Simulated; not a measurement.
# Br4Si2H8C2, a composed functional: a self-consistent calculation at fixed positions

Program: an electronic-structure code (development build), plane waves with its own PAW datasets. The cell is a slab in vacuum. It was generated, and needn't be a real material.

## Input

Lengths are in Å, energies in eV and positions fractional. Keys for the starting density, mixing and convergence are left out.

```yaml
crystal:
  lattice:
    - [8.370021, 0.0, 0.0]
    - [-1.51629, -6.30934, 0.0]
    - [0.0, 0.0, 12.272434]
  atoms:
    - { symbol: Br, position: [0.073535, 0.599609, 0.217162] }
    - { symbol: Br, position: [0.736174, 0.876829, 0.244244] }
    - { symbol: Br, position: [0.342831, 0.676302, 0.002845] }
    - { symbol: Br, position: [0.64457, 0.286192, 0.03076] }
    - { symbol: Si, position: [0.248388, 0.475155, 0.136908] }
    - { symbol: Si, position: [0.558619, 0.004475, 0.324762] }
    - { symbol: H, position: [0.378483, 0.482767, 0.207213] }
    - { symbol: H, position: [0.430051, 0.991337, 0.253845] }
    - { symbol: C, position: [0.153782, 0.198343, 0.092066] }
    - { symbol: C, position: [0.65485, 0.278686, 0.371034] }
    - { symbol: H, position: [0.048353, 0.201001, 0.036632] }
    - { symbol: H, position: [0.758253, 0.275275, 0.421892] }
    - { symbol: H, position: [0.248701, 0.137465, 0.047444] }
    - { symbol: H, position: [0.560901, 0.338797, 0.415824] }
    - { symbol: H, position: [0.097687, 0.102519, 0.160268] }
    - { symbol: H, position: [0.71139, 0.377483, 0.299366] }
kpoints:
  mp_grid: { grid: [3, 3, 1], shift: [0.5, 0.0, 0.0] }
magnetization:
  spin_polarized: false
scf:
  occupations: { method: fermi_dirac, width: 0.0664 }
  lower_state_search: "off"
hamiltonian:
  pseudopotentials: { kind: paw }
  xc: { exchange: { rpw86: 0.73, b88: 0.27 }, correlation: pbesol }
basis:
  ecutwfc: 420
```

## Result

- Free energy: -13208.9990 eV per cell, -825.5624 eV per atom (its zero depends on the PAW datasets)
- Energy extrapolated to zero smearing: -13208.9287 eV per cell
- Valence electrons: 52
- k-points at the start of the run: 5
- Spin: not polarised

Electrons near each atom are the smooth valence density's integral over a sphere (radii in Å: Br 1.40, Si 1.40, H 0.66, C 1.06). The spheres may overlap, only waves up to 11 Å⁻¹ are summed, and the values aren't ionic charges.

| Atom | Electrons |
|---|---|
| Br 1 | 6.26 |
| Br 2 | 6.15 |
| Br 3 | 6.19 |
| Br 4 | 5.87 |
| Si 5 | 4.50 |
| Si 6 | 3.96 |
| H 7 | 0.81 |
| H 8 | 0.78 |
| C 9 | 4.49 |
| C 10 | 4.48 |
| H 11 | 0.83 |
| H 12 | 0.89 |
| H 13 | 0.84 |
| H 14 | 0.85 |
| H 15 | 0.88 |
| H 16 | 0.81 |

Long-wave Fourier components of the smooth valence density, as its integral over the cell times exp(-iG·r), in electrons:

| h k l | d, Å | Re | Im |
|---|---|---|---|
| 0 0 1 | 12.272 | 17.1 | -30.5 |
| 1 0 0 | 8.138 | -6.14 | 0.49 |
| 1 0 1 | 6.782 | 3.19 | -10.3 |
| 1 0 -1 | 6.782 | -2.57 | -10.7 |
| 0 1 0 | 6.309 | -3.76 | -5.04 |
| 0 0 2 | 6.136 | -1.01 | -5.45 |
| 1 -1 0 | 5.669 | -8.66 | 4.43 |
| 0 1 1 | 5.611 | -5.28 | -0.18 |
| 0 1 -1 | 5.611 | -3.39 | -0.80 |
| 1 -1 1 | 5.146 | 4.25 | 9.44 |
| 1 -1 -1 | 5.146 | -1.59 | 1.32 |
| 1 0 2 | 4.900 | -15.8 | -11.7 |
| 1 0 -2 | 4.900 | 4.66 | 2.67 |
| 1 1 0 | 4.503 | 3.65 | 8.47 |

This state isn't known to be the ground state.
